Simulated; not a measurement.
# RhCaS2, r2SCAN with spin-orbit coupling: a self-consistent calculation at fixed positions

Program: an electronic-structure code (development build), plane waves with its own PAW datasets. The cell is a known structure type with other elements put in, at an estimated volume. It was generated, and needn't be a real material.

## Input

Lengths are in Å, energies in eV and positions fractional. Keys for the starting density, mixing and convergence are left out.

```yaml
crystal:
  lattice:
    - [3.814746, 0.0, 0.0]
    - [-1.907373, 3.303671, 0.0]
    - [-1.907373, 1.101224, 6.021071]
  atoms:
    - { symbol: Rh, position: [0.0, 0.0, 0.0], spin: 1, spin_axis: [-0.19169, 0.77886, 0.59719] }
    - { symbol: Ca, position: [0.5, 0.5, 0.5] }
    - { symbol: S, position: [0.25, 0.75, 0.75] }
    - { symbol: S, position: [0.75, 0.25, 0.25] }
kpoints:
  mp_grid: { grid: [6, 6, 3], shift: [0.5, 0.5, 0.5] }
magnetization:
  noncollinear: true
  spin_orbit: true
scf:
  occupations: { method: fermi_dirac, width: 0.0514 }
hamiltonian:
  pseudopotentials: { kind: paw_fr }
  xc: r2scan
basis:
  ecutwfc: 500
```

## Result

- Free energy: -10044.6766 eV per cell, -2511.1692 eV per atom (its zero depends on the PAW datasets)
- Energy extrapolated to zero smearing: -10044.6656 eV per cell
- Valence electrons: 39
- k-points at the start of the run: 54
- Spin: spinor wavefunctions
- Total spin moment of the cell: about (-0.2, 0.8, 0.6) μB

Electrons near each atom are the smooth valence density's integral over a sphere (radii in Å: Rh 1.40, Ca 1.40, S 1.32). The spheres may overlap, only waves up to 11 Å⁻¹ are summed, and the values aren't ionic charges. The spin moments are the program's own, under a smooth weight round each atom that overlaps its neighbours', so an atom can show some of a neighbour's spin and they needn't add up to the total.

| Atom | Electrons | Spin moment (x, y, z), μB |
|---|---|---|
| Rh 1 | 15.84 | -0.14, 0.55, 0.42 |
| Ca 2 | 8.65 | -0.01, 0.03, 0.02 |
| S 3 | 5.40 | -0.01, 0.04, 0.03 |
| S 4 | 5.40 | -0.01, 0.04, 0.03 |

Long-wave Fourier components of the smooth valence density, as its integral over the cell times exp(-iG·r), in electrons:

| h k l | d, Å | Re | Im |
|---|---|---|---|
| 0 0 1 | 6.021 | 6.65 | 0.00 |
| 0 1 0 | 3.250 | 5.38 | 0.00 |
| 1 0 0 | 3.250 | 5.38 | 0.00 |
| 1 -1 -1 | 3.250 | 5.38 | 0.00 |
| 0 1 1 | 3.103 | 11.1 | 0.00 |
| 1 0 -1 | 3.103 | 11.1 | 0.00 |
| 1 -1 0 | 3.103 | 11.1 | 0.00 |
| 0 0 2 | 3.010 | 11.0 | 0.00 |
| 0 1 -1 | 2.666 | 18.8 | 0.00 |
| 1 0 1 | 2.666 | 18.8 | 0.00 |
| 1 -1 -2 | 2.666 | 18.8 | 0.00 |
| 0 1 2 | 2.438 | 4.22 | 0.00 |
| 1 0 -2 | 2.438 | 4.22 | 0.00 |
| 1 -1 1 | 2.438 | 4.21 | 0.00 |

This state isn't known to be the ground state.
